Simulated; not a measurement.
# CdTiLi2S4, r2SCAN: a self-consistent calculation at fixed positions

Program: an electronic-structure code (development build), plane waves with its own PAW datasets. The cell is a known structure type with other elements put in, at an estimated volume. It was generated, and needn't be a real material.

## Input

Lengths are in Å, energies in eV and positions fractional. Keys for the starting density, mixing and convergence are left out.

```yaml
crystal:
  lattice:
    - [4.32560821, 4.39038498, 0.0]
    - [4.32560821, -4.39038498, 0.0]
    - [4.33222514, 0.0, -4.35801499]
  atoms:
    - { symbol: Cd, position: [0.0054, 0.9946, 0.5] }
    - { symbol: Ti, position: [0.25505, 0.74495, 0.0] }
    - { symbol: Li, position: [0.7966, 0.2034, 0.0] }
    - { symbol: Li, position: [0.5373, 0.4627, 0.5] }
    - { symbol: S, position: [0.6156, 0.8502, 0.9741] }
    - { symbol: S, position: [0.1498, 0.3844, 0.0259] }
    - { symbol: S, position: [0.3335, 0.0803, 0.5618] }
    - { symbol: S, position: [0.9197, 0.6665, 0.4382] }
kpoints:
  mp_grid: { grid: [4, 4, 4], shift: [0.0, 0.0, 0.0] }
magnetization:
  spin_polarized: true
scf:
  occupations: { method: fermi_dirac }
hamiltonian:
  pseudopotentials: { kind: paw }
  xc: r2scan
basis:
  ecutwfc: 500
```

## Result

- Free energy: -14815.3708 eV per cell, -1851.9213 eV per atom (its zero depends on the PAW datasets)
- Energy extrapolated to zero smearing: -14815.3708 eV per cell
- Valence electrons: 62
- k-points at the start of the run: 24
- Spin: collinear, with every site's spin moment under 0.01 μB

Electrons near each atom are the smooth valence density's integral over a sphere (radii in Å: Cd 1.40, Ti 1.40, Li 1.40, S 1.32). The spheres may overlap, only waves up to 11 Å⁻¹ are summed, and the values aren't ionic charges.

| Atom | Electrons |
|---|---|
| Cd 1 | 19.14 |
| Ti 2 | 11.41 |
| Li 3 | 2.45 |
| Li 4 | 2.66 |
| S 5 | 5.54 |
| S 6 | 5.54 |
| S 7 | 5.54 |
| S 8 | 5.54 |

Long-wave Fourier components of the smooth valence density, as its integral over the cell times exp(-iG·r), in electrons:

| h k l | d, Å | Re | Im |
|---|---|---|---|
| 0 1 1 | 5.035 | -15.4 | 9.83 |
| 1 0 1 | 5.035 | -15.4 | -9.83 |
| 1 0 0 | 5.029 | 16.0 | -9.91 |
| 0 1 0 | 5.029 | 16.0 | 9.91 |
| 1 -1 0 | 4.390 | 7.88 | -0.35 |
| 0 0 1 | 4.358 | -6.66 | 0.00 |
| 1 1 1 | 4.326 | -6.68 | 0.00 |
| 1 -1 1 | 3.093 | -23.6 | 14.0 |
| 1 -1 -1 | 3.093 | -23.6 | 14.0 |
| 0 2 1 | 3.081 | -24.7 | 7.53 |
| 2 0 1 | 3.081 | -24.7 | -7.53 |
| 1 1 2 | 3.072 | 14.4 | 0.00 |
| 1 1 0 | 3.068 | 14.4 | 0.00 |
| 1 -2 -1 | 2.643 | -11.3 | 4.26 |

This state isn't known to be the ground state.
